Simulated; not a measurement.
# Ca2Sn2O6, a composed functional: a self-consistent calculation at fixed positions

Program: an electronic-structure code (development build), plane waves with its own PAW datasets. The cell is a known structure type with other elements put in, at an estimated volume, with no exact symmetry. It was generated, and needn't be a real material.

## Input

Lengths are in Å, energies in eV and positions fractional. Keys for the starting density, mixing and convergence are left out.

```yaml
crystal:
  lattice:
    - [2.61560437, -1.83767792, -4.69089734]
    - [0.00883998, 3.05634119, -4.64564403]
    - [3.53348632, 1.79408956, 4.64957547]
  atoms:
    - { symbol: Ca, position: [0.368465, 0.40438, 0.111979] }
    - { symbol: Ca, position: [0.627983, 0.647692, 0.907061] }
    - { symbol: Sn, position: [0.139344, 0.150803, 0.446609] }
    - { symbol: Sn, position: [0.862862, 0.850434, 0.546115] }
    - { symbol: O, position: [0.538874, 0.968282, 0.697213] }
    - { symbol: O, position: [0.208491, 0.620642, 0.735112] }
    - { symbol: O, position: [0.940157, 0.215815, 0.694845] }
    - { symbol: O, position: [0.446847, 0.048156, 0.291145] }
    - { symbol: O, position: [0.7692, 0.427141, 0.277486] }
    - { symbol: O, position: [0.071647, 0.828374, 0.300118] }
kpoints:
  mp_grid: { grid: [4, 4, 4], shift: [0.0, 0.5, 0.5] }
magnetization:
  spin_polarized: false
scf:
  occupations: { method: fermi_dirac }
  lower_state_search: "off"
hamiltonian:
  pseudopotentials: { kind: paw }
  xc: { exchange: { rpw86: 0.35, b88: 0.65 }, correlation: pbe }
basis:
  ecutwfc: 420
```

## Result

- Free energy: -19188.1514 eV per cell, -1918.8151 eV per atom (its zero depends on the PAW datasets)
- Energy extrapolated to zero smearing: -19188.1514 eV per cell
- Valence electrons: 84
- k-points at the start of the run: 32
- Spin: not polarised

Electrons near each atom are the smooth valence density's integral over a sphere (radii in Å: Ca 1.40, Sn 1.40, O 0.95). The spheres may overlap, only waves up to 11 Å⁻¹ are summed, and the values aren't ionic charges.

| Atom | Electrons |
|---|---|
| Ca 1 | 8.67 |
| Ca 2 | 8.57 |
| Sn 3 | 13.20 |
| Sn 4 | 12.74 |
| O 5 | 5.70 |
| O 6 | 5.74 |
| O 7 | 5.76 |
| O 8 | 5.69 |
| O 9 | 5.72 |
| O 10 | 5.91 |

Long-wave Fourier components of the smooth valence density, as its integral over the cell times exp(-iG·r), in electrons:

| h k l | d, Å | Re | Im |
|---|---|---|---|
| 0 0 1 | 5.160 | -17.0 | -1.31 |
| 1 0 0 | 4.672 | 5.01 | -0.93 |
| 1 1 -1 | 4.663 | 5.27 | 1.84 |
| 0 1 0 | 4.533 | 7.27 | 1.93 |
| 1 1 0 | 4.127 | -3.93 | -1.50 |
| 0 1 -1 | 4.101 | -12.2 | 1.28 |
| 1 0 -1 | 4.088 | -12.8 | -1.07 |
| 1 0 1 | 3.058 | -22.6 | 0.71 |
| 1 1 -2 | 3.037 | -22.7 | 0.67 |
| 0 1 1 | 2.975 | -25.5 | 2.21 |
| 2 1 -1 | 2.838 | 12.0 | -0.24 |
| 1 2 -1 | 2.779 | 16.6 | -0.65 |
| 1 -1 0 | 2.771 | 11.4 | -0.36 |
| 0 1 -2 | 2.622 | 4.70 | -0.12 |

This state isn't known to be the ground state.
